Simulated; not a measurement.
# SeRb2, PBE: a self-consistent calculation at fixed positions

Program: an electronic-structure code (development build), plane waves with its own PAW datasets. The cell is a known structure type with other elements put in, then strained and with its atoms displaced. It was generated, and needn't be a real material.

## Input

Lengths are in Å, energies in eV and positions fractional. Keys for the starting density, mixing and convergence are left out.

```yaml
crystal:
  lattice:
    - [5.563013, 0.003649, -0.007732]
    - [0.003649, 5.57963, -0.002066]
    - [-0.005094, -0.001361, 3.679805]
  atoms:
    - { symbol: Se, position: [0.999436, 0.036215, 0.980355] }
    - { symbol: Rb, position: [0.035372, 0.517388, 0.532817] }
    - { symbol: Rb, position: [0.516119, 0.933834, 0.542587] }
kpoints:
  mp_grid: { grid: [3, 3, 5], shift: [0.0, 0.0, 0.5] }
magnetization:
  spin_polarized: false
scf:
  occupations: { method: methfessel_paxton, width: 0.1875 }
  lower_state_search: "off"
hamiltonian:
  pseudopotentials: { kind: paw }
  xc: pbe
basis:
  ecutwfc: 420
```

## Result

- Free energy: -12005.8020 eV per cell, -4001.9340 eV per atom (its zero depends on the PAW datasets)
- Energy extrapolated to zero smearing: -12005.8008 eV per cell
- Valence electrons: 34
- k-points at the start of the run: 23
- Spin: not polarised

Electrons near each atom are the smooth valence density's integral over a sphere (radii in Å: Se 1.40, Rb 1.40). The spheres may overlap, only waves up to 11 Å⁻¹ are summed, and the values aren't ionic charges.

| Atom | Electrons |
|---|---|
| Se 1 | 15.02 |
| Rb 2 | 7.50 |
| Rb 3 | 7.49 |

Long-wave Fourier components of the smooth valence density, as the integral over the cell of the density times exp(-iG·r), in electrons:

| h k l | d, Å | Re | Im |
|---|---|---|---|
| 0 1 0 | 5.580 | 13.7 | 0.24 |
| 1 0 0 | 5.563 | 14.5 | -0.78 |
| 1 1 0 | 3.942 | 1.96 | -2.74 |
| 1 -1 0 | 3.937 | 2.11 | 6.26 |
| 0 0 1 | 3.680 | 2.22 | 3.94 |
| 1 0 -1 | 3.073 | 10.9 | -0.53 |
| 0 1 -1 | 3.073 | 11.4 | -6.17 |
| 0 1 1 | 3.071 | 10.8 | -3.17 |
| 1 0 1 | 3.065 | 11.1 | 1.67 |
| 0 2 0 | 2.790 | 15.4 | -2.50 |
| 2 0 0 | 2.781 | 17.3 | -2.30 |
| 1 1 -1 | 2.693 | 16.0 | -1.90 |
| 1 -1 -1 | 2.690 | 17.0 | 0.47 |
| 1 1 1 | 2.687 | 16.6 | -2.62 |

This state isn't known to be the ground state.
